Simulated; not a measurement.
# Na15Bi4C8Ge, r2SCAN: a self-consistent calculation at fixed positions

Program: an electronic-structure code (development build), plane waves with its own PAW datasets. The cell is a crystal's, with a point defect. It was generated, and needn't be a real material.

## Input

Lengths are in Å, energies in eV and positions fractional. Keys for the starting density, mixing and convergence are left out.

```yaml
crystal:
  lattice:
    - [7.276645, 4.107684, -0.136994]
    - [-4.902794, 8.30491, -0.026941]
    - [-0.091685, -2.84758, 8.205833]
  atoms:
    - { symbol: Na, position: [0.105062, 0.137059, 0.628469] }
    - { symbol: Na, position: [0.103801, 0.65836, 0.601415] }
    - { symbol: Na, position: [0.5985, 0.409897, 0.612101] }
    - { symbol: Na, position: [0.60638, 0.906591, 0.610326] }
    - { symbol: Na, position: [0.37572, 0.080193, 0.3693] }
    - { symbol: Na, position: [0.390779, 0.590055, 0.363182] }
    - { symbol: Na, position: [0.896766, 0.348636, 0.374842] }
    - { symbol: Na, position: [0.879384, 0.846469, 0.382126] }
    - { symbol: Bi, position: [0.021784, 0.998613, 0.997107] }
    - { symbol: Bi, position: [0.000123, 0.500151, 0.997887] }
    - { symbol: Bi, position: [0.501682, 0.245299, 0.9943] }
    - { symbol: Bi, position: [0.504259, 0.745444, 0.015093] }
    - { symbol: C, position: [0.047778, 0.07556, 0.26543] }
    - { symbol: C, position: [0.047548, 0.565233, 0.28185] }
    - { symbol: C, position: [0.545595, 0.324796, 0.274114] }
    - { symbol: C, position: [0.557247, 0.81866, 0.287231] }
    - { symbol: C, position: [0.443699, 0.177421, 0.708084] }
    - { symbol: C, position: [0.454726, 0.676296, 0.719391] }
    - { symbol: C, position: [0.977753, 0.436339, 0.727749] }
    - { symbol: C, position: [0.951245, 0.92997, 0.704564] }
    - { symbol: Na, position: [0.19107, 0.289654, 0.200671] }
    - { symbol: Na, position: [0.194286, 0.804462, 0.219108] }
    - { symbol: Ge, position: [0.687085, 0.060983, 0.217464] }
    - { symbol: Na, position: [0.681771, 0.556527, 0.195335] }
    - { symbol: Na, position: [0.308196, 0.433617, 0.805301] }
    - { symbol: Na, position: [0.29454, 0.956421, 0.789244] }
    - { symbol: Na, position: [0.785154, 0.214016, 0.802365] }
    - { symbol: Na, position: [0.801039, 0.698511, 0.783297] }
kpoints:
  mp_grid: { grid: [3, 2, 3], shift: [0.5, 0.5, 0.5] }
magnetization:
  spin_polarized: false
scf:
  occupations: { method: fermi_dirac, width: 0.0958 }
  lower_state_search: "off"
hamiltonian:
  pseudopotentials: { kind: paw }
  xc: r2scan
total_charge: 1
basis:
  ecutwfc: 500
```

## Result

- Free energy: -78267.3565 eV per cell, -2795.2627 eV per atom (its zero depends on the PAW datasets)
- Energy extrapolated to zero smearing: -78267.2191 eV per cell
- Valence electrons: 240
- k-points at the start of the run: 9
- Spin: not polarised

Electrons near each atom are the smooth valence density's integral over a sphere (radii in Å: Na 1.40, Bi 1.40, C 1.06, Ge 1.40). The spheres may overlap, only waves up to 11 Å⁻¹ are summed, and the values aren't ionic charges.

| Atom | Electrons |
|---|---|
| Na 1 | 8.23 |
| Na 2 | 8.21 |
| Na 3 | 8.20 |
| Na 4 | 8.23 |
| Na 5 | 8.23 |
| Na 6 | 8.21 |
| Na 7 | 8.21 |
| Na 8 | 8.24 |
| Bi 9 | 12.89 |
| Bi 10 | 12.90 |
| Bi 11 | 12.88 |
| Bi 12 | 12.86 |
| C 13 | 3.32 |
| C 14 | 3.27 |
| C 15 | 3.28 |
| C 16 | 3.34 |
| C 17 | 3.27 |
| C 18 | 3.20 |
| C 19 | 3.30 |
| C 20 | 3.26 |
| Na 21 | 8.29 |
| Na 22 | 8.26 |
| Ge 23 | 12.44 |
| Na 24 | 8.29 |
| Na 25 | 8.29 |
| Na 26 | 8.28 |
| Na 27 | 8.25 |
| Na 28 | 8.24 |

Long-wave Fourier components of the smooth valence density, as its integral over the cell times exp(-iG·r), in electrons:

| h k l | d, Å | Re | Im |
|---|---|---|---|
| 0 1 0 | 9.233 | 5.43 | -2.15 |
| 1 0 0 | 8.188 | -3.18 | 1.82 |
| 0 0 1 | 8.173 | 18.2 | -7.45 |
| 0 1 -1 | 7.243 | -2.61 | -0.79 |
| 1 0 -1 | 6.464 | -5.06 | -4.33 |
| 1 -1 0 | 6.370 | -0.03 | -1.10 |
| 1 1 0 | 5.909 | -0.89 | 1.31 |
| 1 1 -1 | 5.771 | -1.43 | -1.41 |
| 0 1 1 | 5.396 | -0.88 | -8.07 |
| 1 0 1 | 5.282 | 2.10 | 2.31 |
| 1 -1 1 | 5.135 | 8.06 | 4.32 |
| 1 -1 -1 | 4.920 | -7.07 | -5.19 |
| 0 2 -1 | 4.632 | 3.04 | -0.88 |
| 0 2 0 | 4.617 | 4.95 | -3.86 |

This state isn't known to be the ground state.
